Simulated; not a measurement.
# O4Mo2, B3LYP: a self-consistent calculation at fixed positions

Program: an electronic-structure code (development build), plane waves with its own PAW datasets. The cell is strained, with displaced atoms. It was generated, and needn't be a real material.

## Input

Lengths are in Å, energies in eV and positions fractional. Keys for the starting density, mixing and convergence are left out.

```yaml
crystal:
  lattice:
    - [4.986438, -0.057982, -0.014436]
    - [-0.057982, 4.935334, -0.017901]
    - [-0.008379, -0.010391, 2.874582]
  atoms:
    - { symbol: O, position: [0.278334, 0.300317, 0.980154] }
    - { symbol: O, position: [0.200145, 0.792528, 0.481579] }
    - { symbol: O, position: [0.708782, 0.725459, 0.969823] }
    - { symbol: O, position: [0.778695, 0.199029, 0.536217] }
    - { symbol: Mo, position: [0.000933, 0.010203, 0.016454] }
    - { symbol: Mo, position: [0.48806, 0.499366, 0.462243] }
kpoints:
  mp_grid: { grid: [2, 2, 4], shift: [0, 0, 0] }
magnetization:
  spin_polarized: false
scf:
  occupations: { method: fermi_dirac, width: 0.0584 }
hamiltonian:
  pseudopotentials: { kind: paw }
  xc: b3lyp
basis:
  ecutwfc: 420
```

## Result

The hybrid ran on the mesh above. Its free energy and density were then corrected to a 4×4×6 mesh, by adding the change that a BLYP run showed between the two meshes.

- Free energy: -12212.9972 eV per cell, -2035.4995 eV per atom (its zero depends on the PAW datasets)
- Valence electrons: 52
- k-points at the start of the run: 12
- Spin: not polarised

Electrons near each atom are the smooth valence density's integral over a sphere (radii in Å: O 0.95, Mo 1.40). The spheres may overlap, only waves up to 11 Å⁻¹ are summed, and the values aren't ionic charges.

| Atom | Electrons |
|---|---|
| O 1 | 5.83 |
| O 2 | 5.76 |
| O 3 | 5.74 |
| O 4 | 5.75 |
| Mo 5 | 13.01 |
| Mo 6 | 12.82 |

Long-wave Fourier components of the smooth valence density, as the integral over the cell of the density times exp(-iG·r), in electrons:

| h k l | d, Å | Re | Im |
|---|---|---|---|
| 1 0 0 | 4.985 | 0.31 | -0.75 |
| 0 1 0 | 4.934 | 0.59 | -0.41 |
| 1 -1 0 | 3.549 | 18.7 | 1.98 |
| 1 1 0 | 3.467 | 18.0 | 1.32 |
| 0 0 1 | 2.874 | 0.19 | -0.56 |
| 1 0 -1 | 2.497 | 10.1 | -0.30 |
| 2 0 0 | 2.493 | -1.58 | -0.62 |
| 0 1 -1 | 2.492 | 6.97 | -1.09 |
| 1 0 1 | 2.484 | 6.74 | 0.79 |
| 0 1 1 | 2.476 | 8.85 | 0.30 |
| 0 2 0 | 2.467 | -1.08 | 0.04 |
| 2 -1 0 | 2.246 | -6.42 | -1.29 |
| 1 -1 1 | 2.235 | 12.1 | -0.01 |
| 1 -1 -1 | 2.232 | 13.3 | 2.07 |

This state isn't known to be the ground state.
